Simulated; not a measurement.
# Pd2Sr4O6, r2SCAN: a self-consistent calculation at fixed positions

Program: an electronic-structure code (development build), plane waves with its own PAW datasets. The cell is a slab in vacuum. It was generated, and needn't be a real material.

## Input

Lengths are in Å, energies in eV and positions fractional. Keys for the starting density, mixing and convergence are left out.

```yaml
crystal:
  lattice:
    - [6.582687, 0.0, 0.0]
    - [-0.636379, 3.37368, 0.0]
    - [0.0, 0.0, 24.14999481]
  atoms:
    - { symbol: Pd, position: [0.09811, 0.061545, 0.43151037], spin: 1.0 }
    - { symbol: Pd, position: [0.302552, 0.239508, 0.5924549], spin: 1.0 }
    - { symbol: Sr, position: [0.468172, 0.788309, 0.48469996] }
    - { symbol: Sr, position: [0.677144, 0.930319, 0.64803305] }
    - { symbol: Sr, position: [0.750619, 0.367527, 0.37419699] }
    - { symbol: Sr, position: [0.934812, 0.550957, 0.53412609] }
    - { symbol: O, position: [0.820671, 0.933931, 0.45641498] }
    - { symbol: O, position: [0.010277, 0.089973, 0.61552456] }
    - { symbol: O, position: [0.39937, 0.233073, 0.40656291] }
    - { symbol: O, position: [0.581249, 0.382826, 0.56215656] }
    - { symbol: O, position: [0.034442, 0.015426, 0.35196695] }
    - { symbol: O, position: [0.208557, 0.137729, 0.51405547] }
kpoints:
  mp_grid: { grid: [3, 5, 1], shift: [0.0, 0.0, 0.0] }
magnetization:
  spin_polarized: true
scf:
  occupations: { method: fermi_dirac }
hamiltonian:
  pseudopotentials: { kind: paw }
  xc: r2scan
efield:
  axis: 3
  dipole_correction: true
basis:
  ecutwfc: 500
```

## Result

- Free energy: -31607.7425 eV per cell, -2633.9785 eV per atom (its zero depends on the PAW datasets)
- Energy extrapolated to zero smearing: -31607.6462 eV per cell
- Valence electrons: 112
- k-points at the start of the run: 8
- Spin: collinear
- Total spin moment of the cell: about 1.1 μB

Electrons near each atom are the smooth valence density's integral over a sphere (radii in Å: Pd 1.40, Sr 1.40, O 0.95). The spheres may overlap, only waves up to 11 Å⁻¹ are summed, and the values aren't ionic charges. The spin moments are the program's own, from other spheres that don't overlap.

| Atom | Electrons | Spin moment, μB |
|---|---|---|
| Pd 1 | 17.73 | 0.22 |
| Pd 2 | 17.61 | 0.07 |
| Sr 3 | 8.21 | 0.00 |
| Sr 4 | 8.09 | 0.01 |
| Sr 5 | 8.10 | 0.00 |
| Sr 6 | 8.19 | 0.00 |
| O 7 | 5.75 | 0.04 |
| O 8 | 5.65 | 0.02 |
| O 9 | 5.60 | 0.18 |
| O 10 | 5.70 | 0.01 |
| O 11 | 5.52 | 0.34 |
| O 12 | 5.74 | 0.06 |

Long-wave Fourier components of the smooth valence density, as its integral over the cell times exp(-iG·r), in electrons:

| h k l | d, Å | Re | Im |
|---|---|---|---|
| 0 0 1 | 24.150 | -93.7 | 1.40 |
| 0 0 2 | 12.075 | 49.9 | -1.39 |
| 0 0 3 | 8.050 | -4.62 | -0.09 |
| 1 0 0 | 6.469 | 9.70 | -10.8 |
| 1 0 1 | 6.248 | -6.09 | 2.27 |
| 1 0 -1 | 6.248 | -9.58 | 21.1 |
| 0 0 4 | 6.037 | -21.9 | 2.19 |
| 1 0 2 | 5.702 | -0.58 | 0.93 |
| 1 0 -2 | 5.702 | 7.43 | -25.4 |
| 1 0 3 | 5.042 | 6.35 | -1.91 |
| 1 0 -3 | 5.042 | -4.81 | 19.0 |
| 0 0 5 | 4.830 | 25.2 | -4.23 |
| 1 0 4 | 4.414 | -6.72 | 5.83 |
| 1 0 -4 | 4.414 | 1.85 | -4.92 |

This state isn't known to be the ground state.
